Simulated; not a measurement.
# Ru2ZnSnS4, PBE: a self-consistent calculation at fixed positions

Program: an electronic-structure code (development build), plane waves with its own PAW datasets. The cell is a known structure type with other elements put in, then strained and with its atoms displaced. It was generated, and needn't be a real material.

## Input

Lengths are in Å, energies in eV and positions fractional. Keys for the starting density, mixing and convergence are left out.

```yaml
crystal:
  lattice:
    - [-0.000256, 5.574393, -0.017611]
    - [5.578038, -0.000256, -0.000591]
    - [2.789481, 2.804649, -5.625959]
  atoms:
    - { symbol: Ru, position: [0.008678, 0.011352, 0.992706], spin: 2, spin_axis: [1.0, 0.0, 0.0] }
    - { symbol: Ru, position: [0.737413, 0.245163, 0.503997], spin: 2, spin_axis: [-0.5, 0.86602, 0.0] }
    - { symbol: Zn, position: [0.253864, 0.760554, 0.491767] }
    - { symbol: Sn, position: [0.511988, 0.514234, 0.00952] }
    - { symbol: S, position: [0.371629, 0.880657, 0.739568] }
    - { symbol: S, position: [0.100793, 0.089112, 0.274715] }
    - { symbol: S, position: [0.907563, 0.388024, 0.728143] }
    - { symbol: S, position: [0.613224, 0.624148, 0.265485] }
kpoints:
  mp_grid: { grid: [4, 4, 3], shift: [0.0, 0.0, 0.0] }
magnetization:
  noncollinear: true
  spin_orbit: false
scf:
  occupations: { method: fermi_dirac }
hamiltonian:
  pseudopotentials: { kind: paw }
  xc: pbe
basis:
  ecutwfc: 420
```

## Result

- Free energy: -24708.7708 eV per cell, -3088.5963 eV per atom (its zero depends on the PAW datasets)
- Energy extrapolated to zero smearing: -24708.6901 eV per cell
- Valence electrons: 82
- k-points at the start of the run: 26
- Spin: spinor wavefunctions
- Total spin moment of the cell: about (0.0, 0.0, 0.0) μB

Electrons near each atom are the smooth valence density's integral over a sphere (radii in Å: Ru 1.40, Zn 1.40, Sn 1.40, S 1.32). The spheres may overlap, only waves up to 11 Å⁻¹ are summed, and the values aren't ionic charges. The spin moments are the program's own, under a smooth weight round each atom that overlaps its neighbours', so an atom can show some of a neighbour's spin and they needn't add up to the total.

| Atom | Electrons | Spin moment (x, y, z), μB |
|---|---|---|
| Ru 1 | 14.96 | 0.59, -0.31, 0.00 |
| Ru 2 | 15.00 | -0.58, 0.31, 0.00 |
| Zn 3 | 11.50 | 0.00, 0.00, 0.00 |
| Sn 4 | 12.27 | 0.00, 0.00, 0.00 |
| S 5 | 5.47 | 0.00, 0.00, 0.00 |
| S 6 | 5.42 | 0.00, 0.00, 0.00 |
| S 7 | 5.40 | 0.00, 0.00, 0.00 |
| S 8 | 5.50 | -0.01, 0.00, 0.00 |

Long-wave Fourier components of the smooth valence density, as its integral over the cell times exp(-iG·r), in electrons:

| h k l | d, Å | Re | Im |
|---|---|---|---|
| 0 0 1 | 5.617 | -1.20 | -0.23 |
| 1 0 1 | 5.006 | 3.16 | -1.07 |
| 0 1 1 | 4.996 | 2.58 | 3.71 |
| 0 1 0 | 4.996 | 3.66 | -1.94 |
| 1 0 0 | 4.981 | 1.68 | 2.42 |
| 1 -1 0 | 3.943 | 0.34 | -0.42 |
| 1 1 1 | 3.943 | 0.09 | -4.87 |
| 1 1 2 | 3.234 | 37.3 | 9.67 |
| 1 -1 1 | 3.234 | 37.4 | -10.3 |
| 1 -1 -1 | 3.221 | 37.7 | 12.5 |
| 1 1 0 | 3.220 | 37.8 | -13.6 |
| 1 0 2 | 3.117 | 2.11 | 3.59 |
| 0 1 2 | 3.109 | 0.88 | 0.53 |
| 0 1 -1 | 3.109 | -0.42 | 1.09 |

This state isn't known to be the ground state.
